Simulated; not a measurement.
# Dy4Ge8Ni4, PBEsol: a self-consistent calculation at fixed positions

Program: an electronic-structure code (development build), plane waves with its own PAW datasets. The cell is strained, with displaced atoms. It was generated, and needn't be a real material.

## Input

Lengths are in Å, energies in eV and positions fractional. Keys for the starting density, mixing and convergence are left out.

```yaml
crystal:
  lattice:
    - [-0.009662, 8.63773, 0.002818]
    - [4.07619, -0.004554, -0.000279]
    - [2.033789, 4.314085, -7.67379]
  atoms:
    - { symbol: Dy, position: [0.712158, 0.209666, 0.578901] }
    - { symbol: Dy, position: [0.289704, 0.79103, 0.416429] }
    - { symbol: Dy, position: [0.283987, 0.996891, 0.997091] }
    - { symbol: Dy, position: [0.718904, 0.9964, 0.000812] }
    - { symbol: Ge, position: [0.918176, 0.402922, 0.169393] }
    - { symbol: Ge, position: [0.087094, 0.579269, 0.827009] }
    - { symbol: Ge, position: [0.577582, 0.584386, 0.842589] }
    - { symbol: Ge, position: [0.424321, 0.424584, 0.15736] }
    - { symbol: Ge, position: [0.350677, 0.194116, 0.618392] }
    - { symbol: Ge, position: [0.038897, 0.192799, 0.612853] }
    - { symbol: Ge, position: [0.651333, 0.805803, 0.380667] }
    - { symbol: Ge, position: [0.972562, 0.814721, 0.378709] }
    - { symbol: Ni, position: [0.583649, 0.342033, 0.305031] }
    - { symbol: Ni, position: [0.114266, 0.347124, 0.303588] }
    - { symbol: Ni, position: [0.41211, 0.656509, 0.69793] }
    - { symbol: Ni, position: [0.890706, 0.65795, 0.695221] }
kpoints:
  mp_grid: { grid: [3, 5, 3], shift: [0.5, 0.5, 0.5] }
magnetization:
  spin_polarized: false
scf:
  occupations: { method: fermi_dirac, width: 0.0346 }
  lower_state_search: "off"
hamiltonian:
  pseudopotentials: { kind: paw }
  xc: pbesol
basis:
  ecutwfc: 420
```

## Result

- Free energy: -99229.4601 eV per cell, -6201.8413 eV per atom (its zero depends on the PAW datasets)
- Energy extrapolated to zero smearing: -99229.0808 eV per cell
- Valence electrons: 264
- k-points at the start of the run: 23
- Spin: not polarised

Electrons near each atom are the smooth valence density's integral over a sphere (radii in Å: Dy 1.40, Ge 1.40, Ni 1.38). The spheres may overlap, only waves up to 11 Å⁻¹ are summed, and the values aren't ionic charges.

| Atom | Electrons |
|---|---|
| Dy 1 | 18.08 |
| Dy 2 | 18.10 |
| Dy 3 | 17.94 |
| Dy 4 | 17.94 |
| Ge 5 | 12.92 |
| Ge 6 | 12.95 |
| Ge 7 | 13.31 |
| Ge 8 | 13.34 |
| Ge 9 | 13.26 |
| Ge 10 | 13.26 |
| Ge 11 | 13.24 |
| Ge 12 | 13.25 |
| Ni 13 | 18.04 |
| Ni 14 | 18.06 |
| Ni 15 | 18.05 |
| Ni 16 | 18.01 |

Long-wave Fourier components of the smooth valence density, as its integral over the cell times exp(-iG·r), in electrons:

| h k l | d, Å | Re | Im |
|---|---|---|---|
| 0 0 1 | 7.675 | -29.9 | -0.59 |
| 1 0 0 | 7.530 | -10.0 | -1.74 |
| 1 0 1 | 7.526 | -10.3 | 0.47 |
| 1 0 -1 | 4.404 | -6.12 | 0.61 |
| 1 0 2 | 4.401 | -3.36 | 0.45 |
| 2 0 1 | 4.319 | -32.0 | 0.49 |
| 0 1 1 | 3.940 | -21.6 | 0.55 |
| 0 1 0 | 3.939 | -18.6 | 0.13 |
| 0 0 2 | 3.837 | -19.0 | 0.96 |
| 2 0 0 | 3.765 | 2.55 | -0.83 |
| 2 0 2 | 3.763 | 2.71 | -0.88 |
| 1 -1 0 | 3.689 | -6.04 | 2.10 |
| 1 1 1 | 3.683 | -6.40 | -2.56 |
| 1 -1 -1 | 3.326 | 1.30 | 1.54 |

This state isn't known to be the ground state.
